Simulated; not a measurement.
# CsNbO3, a composed functional: a self-consistent calculation at fixed positions

Program: an electronic-structure code (development build), plane waves with its own PAW datasets. The cell is a known structure type with other elements put in, at an estimated volume. It was generated, and needn't be a real material.

## Input

Lengths are in Å, energies in eV and positions fractional. Keys for the starting density, mixing and convergence are left out.

```yaml
crystal:
  lattice:
    - [-4.015663, 0.0, 0.0]
    - [0.0, -2.928758, 2.949704]
    - [0.0, 2.928758, 2.949704]
  atoms:
    - { symbol: Cs, position: [0.0, 0.0, 0.0] }
    - { symbol: Nb, position: [0.5, 0.5206, 0.5206] }
    - { symbol: O, position: [0.0, 0.4644, 0.4644] }
    - { symbol: O, position: [0.5, 0.9632, 0.4906] }
    - { symbol: O, position: [0.5, 0.4906, 0.9632] }
kpoints:
  mp_grid: { grid: [5, 4, 4], shift: [0.0, 0.0, 0.0] }
magnetization:
  spin_polarized: false
scf:
  occupations: { method: fermi_dirac }
  lower_state_search: "off"
hamiltonian:
  pseudopotentials: { kind: paw }
  xc: { exchange: r2scan, correlation: pbe }
basis:
  ecutwfc: 500
```

## Result

- Free energy: -11959.2670 eV per cell, -2391.8534 eV per atom (its zero depends on the PAW datasets)
- Energy extrapolated to zero smearing: -11959.2670 eV per cell
- Valence electrons: 40
- k-points at the start of the run: 21
- Spin: not polarised

Electrons near each atom are the smooth valence density's integral over a sphere (radii in Å: Cs 1.40, Nb 1.40, O 0.95). The spheres may overlap, only waves up to 11 Å⁻¹ are summed, and the values aren't ionic charges.

| Atom | Electrons |
|---|---|
| Cs 1 | 6.86 |
| Nb 2 | 11.96 |
| O 3 | 5.78 |
| O 4 | 5.80 |
| O 5 | 5.80 |

Long-wave Fourier components of the smooth valence density, as the integral over the cell of the density times exp(-iG·r), in electrons:

| h k l | d, Å | Re | Im |
|---|---|---|---|
| 0 1 0 | 4.157 | -8.87 | 0.91 |
| 0 0 1 | 4.157 | -8.87 | 0.91 |
| 1 0 0 | 4.016 | -8.82 | 0.00 |
| 0 1 1 | 2.950 | 4.61 | -2.39 |
| 0 1 -1 | 2.929 | 4.93 | 0.00 |
| 1 1 0 | 2.888 | 4.79 | -2.61 |
| 1 -1 0 | 2.888 | 4.79 | 2.61 |
| 1 0 1 | 2.888 | 4.79 | -2.61 |
| 1 0 -1 | 2.888 | 4.79 | 2.61 |
| 1 1 1 | 2.377 | 7.33 | 5.14 |
| 1 -1 -1 | 2.377 | 7.33 | -5.14 |
| 1 1 -1 | 2.366 | 7.70 | 0.00 |
| 1 -1 1 | 2.366 | 7.70 | 0.00 |
| 0 2 0 | 2.078 | 13.6 | 2.25 |

This state isn't known to be the ground state.
